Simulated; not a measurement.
# Nd2Mg4, PBE: a self-consistent calculation at fixed positions

Program: an electronic-structure code (development build), plane waves with its own PAW datasets. The cell is strained, with displaced atoms. It was generated, and needn't be a real material.

## Input

Lengths are in Å, energies in eV and positions fractional. Keys for the starting density, mixing and convergence are left out.

```yaml
crystal:
  lattice:
    - [0.054173, 4.394306, 4.456896]
    - [4.485948, -0.001382, 4.512451]
    - [4.488387, 4.4523, -0.003821]
  atoms:
    - { symbol: Nd, position: [0.068957, 0.905339, 0.008929] }
    - { symbol: Nd, position: [0.200529, 0.307703, 0.2171] }
    - { symbol: Mg, position: [0.648512, 0.662507, 0.597769] }
    - { symbol: Mg, position: [0.097433, 0.531818, 0.640059] }
    - { symbol: Mg, position: [0.693578, 0.548003, 0.105985] }
    - { symbol: Mg, position: [0.573972, 0.10826, 0.696039] }
kpoints:
  mp_grid: { grid: [4, 4, 4], shift: [0.0, 0.5, 0.5] }
magnetization:
  spin_polarized: false
scf:
  occupations: { method: fermi_dirac }
  lower_state_search: "off"
hamiltonian:
  pseudopotentials: { kind: paw }
  xc: pbe
basis:
  ecutwfc: 420
```

## Result

- Free energy: -22352.9408 eV per cell, -3725.4901 eV per atom (its zero depends on the PAW datasets)
- Energy extrapolated to zero smearing: -22352.2731 eV per cell
- Valence electrons: 68
- k-points at the start of the run: 32
- Spin: not polarised

Electrons near each atom are the smooth valence density's integral over a sphere (radii in Å: Nd 1.40, Mg 1.40). The spheres may overlap, only waves up to 11 Å⁻¹ are summed, and the values aren't ionic charges.

| Atom | Electrons |
|---|---|
| Nd 1 | 11.52 |
| Nd 2 | 11.53 |
| Mg 3 | 8.93 |
| Mg 4 | 8.98 |
| Mg 5 | 8.92 |
| Mg 6 | 8.87 |

Long-wave Fourier components of the smooth valence density, as its integral over the cell times exp(-iG·r), in electrons:

| h k l | d, Å | Re | Im |
|---|---|---|---|
| 0 0 1 | 5.171 | 3.98 | 3.64 |
| 0 1 0 | 5.166 | -9.72 | 2.38 |
| 1 1 1 | 5.165 | 3.81 | -5.56 |
| 1 0 0 | 5.082 | 3.86 | -0.33 |
| 1 1 0 | 4.486 | -12.0 | -0.33 |
| 0 1 1 | 4.460 | 0.22 | 5.49 |
| 1 0 1 | 4.423 | 1.21 | -9.61 |
| 1 2 1 | 3.181 | 6.29 | 16.9 |
| 0 1 -1 | 3.171 | 10.6 | -4.32 |
| 1 1 2 | 3.161 | 11.8 | 1.64 |
| 1 0 -1 | 3.144 | 12.1 | 2.82 |
| 2 1 1 | 3.129 | 14.9 | -1.67 |
| 1 -1 0 | 3.120 | 6.64 | -5.30 |
| 1 2 0 | 2.716 | 20.0 | 17.6 |

This state isn't known to be the ground state.
